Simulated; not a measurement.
# Pd5Sr, PBE0: a self-consistent calculation at fixed positions

Program: an electronic-structure code (development build), plane waves with its own PAW datasets. The cell is strained, with displaced atoms. It was generated, and needn't be a real material.

## Input

Lengths are in Å, energies in eV and positions fractional. Keys for the starting density, mixing and convergence are left out.

```yaml
crystal:
  lattice:
    - [2.72664, 4.656087, 0.016393]
    - [-2.715269, 4.649521, 0.082224]
    - [-0.053726, 0.046467, 4.392328]
  atoms:
    - { symbol: Pd, position: [0.337438, 0.325147, 0.002608], spin: 1.0 }
    - { symbol: Pd, position: [0.657836, 0.673007, 0.002431], spin: -1.0 }
    - { symbol: Pd, position: [0.503394, 0.504498, 0.499727], spin: 1.0 }
    - { symbol: Pd, position: [0.515391, 0.996019, 0.497821], spin: -1.0 }
    - { symbol: Pd, position: [0.995113, 0.495598, 0.48219], spin: 1.0 }
    - { symbol: Sr, position: [0.012715, 0.00245, 0.996765] }
kpoints:
  mp_grid: { grid: [4, 4, 4], shift: [0, 0, 0] }
magnetization:
  spin_polarized: true
scf:
  occupations: { method: fermi_dirac }
hamiltonian:
  pseudopotentials: { kind: paw }
  xc: pbe0
basis:
  ecutwfc: 420
```

## Result

- Free energy: -38422.2733 eV per cell, -6403.7122 eV per atom (its zero depends on the PAW datasets)
- Energy extrapolated to zero smearing: -38422.2663 eV per cell
- Valence electrons: 100
- k-points at the start of the run: 36
- Spin: collinear
- Total spin moment of the cell: about 1.0 μB

Electrons near each atom are the smooth valence density's integral over a sphere (radii in Å: Pd 1.40, Sr 1.40). The spheres may overlap, only waves up to 11 Å⁻¹ are summed, and the values aren't ionic charges. The spin moments are the program's own, from other spheres that don't overlap.

| Atom | Electrons | Spin moment, μB |
|---|---|---|
| Pd 1 | 17.36 | 0.20 |
| Pd 2 | 17.40 | 0.21 |
| Pd 3 | 17.40 | 0.29 |
| Pd 4 | 17.41 | 0.28 |
| Pd 5 | 17.38 | 0.30 |
| Sr 6 | 8.04 | -0.02 |

Long-wave Fourier components of the smooth valence density, as its integral over the cell times exp(-iG·r), in electrons:

| h k l | d, Å | Re | Im |
|---|---|---|---|
| 1 0 0 | 4.702 | -24.1 | 1.43 |
| 0 1 0 | 4.691 | -21.8 | 0.19 |
| 1 1 0 | 4.652 | -23.1 | -1.51 |
| 0 0 1 | 4.391 | -7.84 | -2.18 |
| 0 1 1 | 3.257 | 5.90 | 1.05 |
| 1 1 1 | 3.227 | 4.69 | 1.53 |
| 1 0 -1 | 3.226 | 4.08 | -1.56 |
| 1 0 1 | 3.193 | 4.13 | -3.29 |
| 1 1 -1 | 3.160 | 4.68 | -2.08 |
| 0 1 -1 | 3.156 | 5.80 | -1.95 |
| 1 -1 0 | 2.720 | 14.6 | 1.28 |
| 2 1 0 | 2.698 | 14.3 | -1.90 |
| 1 2 0 | 2.691 | 14.4 | 2.36 |
| 2 0 0 | 2.351 | 22.7 | -2.32 |

This state isn't known to be the ground state.
